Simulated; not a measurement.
# BaSnAg2Se4, HSE06: a self-consistent calculation at fixed positions

Program: an electronic-structure code (development build), plane waves with its own PAW datasets. The cell is strained, with displaced atoms. It was generated, and needn't be a real material.

## Input

Lengths are in Å, energies in eV and positions fractional. Keys for the starting density, mixing and convergence are left out.

```yaml
crystal:
  lattice:
    - [-3.553538, 3.863775, 4.182271]
    - [3.69991, -3.829679, 4.276519]
    - [3.660596, 3.931255, -4.151602]
  atoms:
    - { symbol: Ba, position: [0.034314, 0.005442, 0.001731] }
    - { symbol: Sn, position: [0.484473, 0.495119, 0.99859] }
    - { symbol: Ag, position: [0.674587, 0.18133, 0.482638] }
    - { symbol: Ag, position: [0.282662, 0.799047, 0.492911] }
    - { symbol: Se, position: [0.528159, 0.527256, 0.425143] }
    - { symbol: Se, position: [0.136875, 0.119707, 0.595594] }
    - { symbol: Se, position: [0.479048, 0.884612, 0.010928] }
    - { symbol: Se, position: [0.861609, 0.457416, 0.977457] }
kpoints:
  mp_grid: { grid: [2, 2, 2], shift: [0, 0, 0] }
magnetization:
  spin_polarized: false
scf:
  occupations: { method: fermi_dirac, width: 0.0184 }
hamiltonian:
  pseudopotentials: { kind: paw }
  xc: hse06
basis:
  ecutwfc: 420
```

## Result

The hybrid ran on the mesh above. Its free energy and density were then corrected to a 3×3×4 mesh, by adding the change that a PBE run showed between the two meshes.

- Free energy: -49058.6796 eV per cell, -6132.3349 eV per atom (its zero depends on the PAW datasets)
- Valence electrons: 126
- k-points at the start of the run: 8
- Spin: not polarised

Electrons near each atom are the smooth valence density's integral over a sphere (radii in Å: Ba 1.40, Sn 1.40, Ag 1.40, Se 1.40). The spheres may overlap, only waves up to 11 Å⁻¹ are summed, and the values aren't ionic charges.

| Atom | Electrons |
|---|---|
| Ba 1 | 7.29 |
| Sn 2 | 12.11 |
| Ag 3 | 17.97 |
| Ag 4 | 17.97 |
| Se 5 | 14.93 |
| Se 6 | 15.03 |
| Se 7 | 15.01 |
| Se 8 | 14.98 |

Long-wave Fourier components of the smooth valence density, as its integral over the cell times exp(-iG·r), in electrons:

| h k l | d, Å | Re | Im |
|---|---|---|---|
| 1 0 0 | 5.751 | -25.5 | -3.37 |
| 0 1 -1 | 5.710 | -22.6 | 1.73 |
| 0 1 0 | 5.645 | 0.79 | -1.47 |
| 1 0 -1 | 5.458 | -0.32 | -0.12 |
| 0 0 1 | 5.423 | -11.1 | 0.07 |
| 1 -1 0 | 5.277 | -10.4 | -4.54 |
| 1 1 -1 | 4.228 | -38.9 | -3.74 |
| 1 -1 1 | 3.896 | 3.69 | 5.91 |
| 1 -1 -1 | 3.678 | -0.74 | 0.11 |
| 1 1 0 | 3.384 | 31.0 | -31.1 |
| 0 2 -1 | 3.331 | 29.5 | 34.8 |
| 1 1 -2 | 3.286 | 33.9 | -33.1 |
| 2 0 -1 | 3.268 | 30.8 | 38.1 |
| 1 0 1 | 3.246 | 9.15 | 24.0 |

This state isn't known to be the ground state.
